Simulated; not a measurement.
# Cl8Ag2Au2, PBE: a self-consistent calculation at fixed positions

Program: an electronic-structure code (development build), plane waves with its own PAW datasets. The cell is strained, with displaced atoms. It was generated, and needn't be a real material.

## Input

Lengths are in Å, energies in eV and positions fractional. Keys for the starting density, mixing and convergence are left out.

```yaml
crystal:
  lattice:
    - [0.002973, 4.026321, 0.001365]
    - [3.016778, -2.009099, 5.410265]
    - [9.977385, 2.018685, -5.41631]
  atoms:
    - { symbol: Cl, position: [0.290184, 0.109922, 0.149898] }
    - { symbol: Cl, position: [0.853563, 0.371894, 0.343157] }
    - { symbol: Cl, position: [0.74755, 0.868959, 0.847684] }
    - { symbol: Cl, position: [0.136759, 0.619322, 0.652004] }
    - { symbol: Cl, position: [0.240533, 0.358589, 0.919066] }
    - { symbol: Cl, position: [0.326942, 0.17326, 0.57812] }
    - { symbol: Cl, position: [0.7562, 0.667503, 0.106182] }
    - { symbol: Cl, position: [0.631816, 0.791374, 0.409053] }
    - { symbol: Ag, position: [0.701546, 0.238429, 0.761853] }
    - { symbol: Ag, position: [0.24871, 0.756954, 0.245845] }
    - { symbol: Au, position: [0.981849, 0.952557, 0.00189] }
    - { symbol: Au, position: [0.557275, 0.485375, 0.497661] }
kpoints:
  mp_grid: { grid: [5, 3, 2], shift: [0.0, 0.5, 0.5] }
magnetization:
  spin_polarized: false
scf:
  occupations: { method: fermi_dirac }
  lower_state_search: "off"
hamiltonian:
  pseudopotentials: { kind: paw }
  xc: pbe
basis:
  ecutwfc: 420
```

## Result

- Free energy: -50117.8035 eV per cell, -4176.4836 eV per atom (its zero depends on the PAW datasets)
- Energy extrapolated to zero smearing: -50117.7838 eV per cell
- Valence electrons: 132
- k-points at the start of the run: 15
- Spin: not polarised

Electrons near each atom are the smooth valence density's integral over a sphere (radii in Å: Cl 1.28, Ag 1.40, Au 1.40). The spheres may overlap, only waves up to 11 Å⁻¹ are summed, and the values aren't ionic charges.

| Atom | Electrons |
|---|---|
| Cl 1 | 6.25 |
| Cl 2 | 6.30 |
| Cl 3 | 6.37 |
| Cl 4 | 6.12 |
| Cl 5 | 6.11 |
| Cl 6 | 6.37 |
| Cl 7 | 6.42 |
| Cl 8 | 6.35 |
| Ag 9 | 17.84 |
| Ag 10 | 17.99 |
| Au 11 | 18.20 |
| Au 12 | 18.23 |

Long-wave Fourier components of the smooth valence density, as its integral over the cell times exp(-iG·r), in electrons:

| h k l | d, Å | Re | Im |
|---|---|---|---|
| 0 0 1 | 11.351 | 1.62 | -1.90 |
| 0 1 0 | 6.195 | -0.97 | 4.70 |
| 0 0 2 | 5.676 | 1.43 | 1.30 |
| 0 1 1 | 5.464 | 62.5 | 5.88 |
| 0 1 -1 | 5.412 | 1.16 | 5.05 |
| 0 1 2 | 4.209 | 0.19 | -0.62 |
| 0 1 -2 | 4.162 | -5.15 | 3.13 |
| 0 0 3 | 3.784 | -5.67 | -0.15 |
| 1 0 1 | 3.780 | 5.90 | -5.01 |
| 1 -1 0 | 3.776 | 5.36 | -12.7 |
| 1 0 0 | 3.775 | -3.61 | 5.25 |
| 1 -1 1 | 3.773 | 5.96 | 3.80 |
| 1 0 2 | 3.424 | -13.5 | 2.97 |
| 1 -1 -1 | 3.419 | 11.4 | 2.93 |

This state isn't known to be the ground state.
